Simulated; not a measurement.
# Si2Ru2Sm2, PBE: a self-consistent calculation at fixed positions

Program: an electronic-structure code (development build), plane waves with its own PAW datasets. The cell is strained, with displaced atoms. It was generated, and needn't be a real material.

## Input

Lengths are in Å, energies in eV and positions fractional. Keys for the starting density, mixing and convergence are left out.

```yaml
crystal:
  lattice:
    - [4.183204, 0.001242, 0.001959]
    - [0.001242, 4.204087, -0.008518]
    - [0.003131, -0.013615, 6.666943]
  atoms:
    - { symbol: Si, position: [0.317381, 0.213558, 0.154722] }
    - { symbol: Si, position: [0.846168, 0.707208, 0.828619] }
    - { symbol: Ru, position: [0.7525, 0.25444, 0.987116] }
    - { symbol: Ru, position: [0.285841, 0.740493, 0.983834] }
    - { symbol: Sm, position: [0.238971, 0.272039, 0.660166] }
    - { symbol: Sm, position: [0.798457, 0.758223, 0.36151] }
kpoints:
  mp_grid: { grid: [4, 4, 3], shift: [0.5, 0.5, 0.0] }
magnetization:
  spin_polarized: false
scf:
  occupations: { method: fermi_dirac }
  lower_state_search: "off"
hamiltonian:
  pseudopotentials: { kind: paw }
  xc: pbe
basis:
  ecutwfc: 420
```

## Result

- Free energy: -29511.8626 eV per cell, -4918.6438 eV per atom (its zero depends on the PAW datasets)
- Energy extrapolated to zero smearing: -29511.1216 eV per cell
- Valence electrons: 72
- k-points at the start of the run: 24
- Spin: not polarised

Electrons near each atom are the smooth valence density's integral over a sphere (radii in Å: Si 1.40, Ru 1.40, Sm 1.40). The spheres may overlap, only waves up to 11 Å⁻¹ are summed, and the values aren't ionic charges.

| Atom | Electrons |
|---|---|
| Si 1 | 4.04 |
| Si 2 | 4.31 |
| Ru 3 | 15.60 |
| Ru 4 | 15.61 |
| Sm 5 | 13.84 |
| Sm 6 | 13.71 |

Long-wave Fourier components of the smooth valence density, as its integral over the cell times exp(-iG·r), in electrons:

| h k l | d, Å | Re | Im |
|---|---|---|---|
| 0 0 1 | 6.667 | 15.7 | 3.93 |
| 0 1 0 | 4.204 | -2.17 | 0.05 |
| 1 0 0 | 4.183 | 2.00 | -0.39 |
| 0 1 -1 | 3.563 | -13.7 | 1.09 |
| 0 1 1 | 3.550 | 12.5 | -3.75 |
| 1 0 1 | 3.545 | 9.00 | -1.23 |
| 1 0 -1 | 3.542 | -18.1 | -0.21 |
| 0 0 2 | 3.333 | 13.6 | 4.48 |
| 1 1 0 | 2.966 | 0.43 | 2.19 |
| 1 -1 0 | 2.964 | -0.71 | 0.55 |
| 1 1 -1 | 2.712 | 23.7 | -4.16 |
| 1 -1 1 | 2.712 | -28.4 | 1.14 |
| 1 1 1 | 2.708 | 27.1 | -3.05 |
| 1 -1 -1 | 2.705 | -22.5 | 3.11 |

This state isn't known to be the ground state.
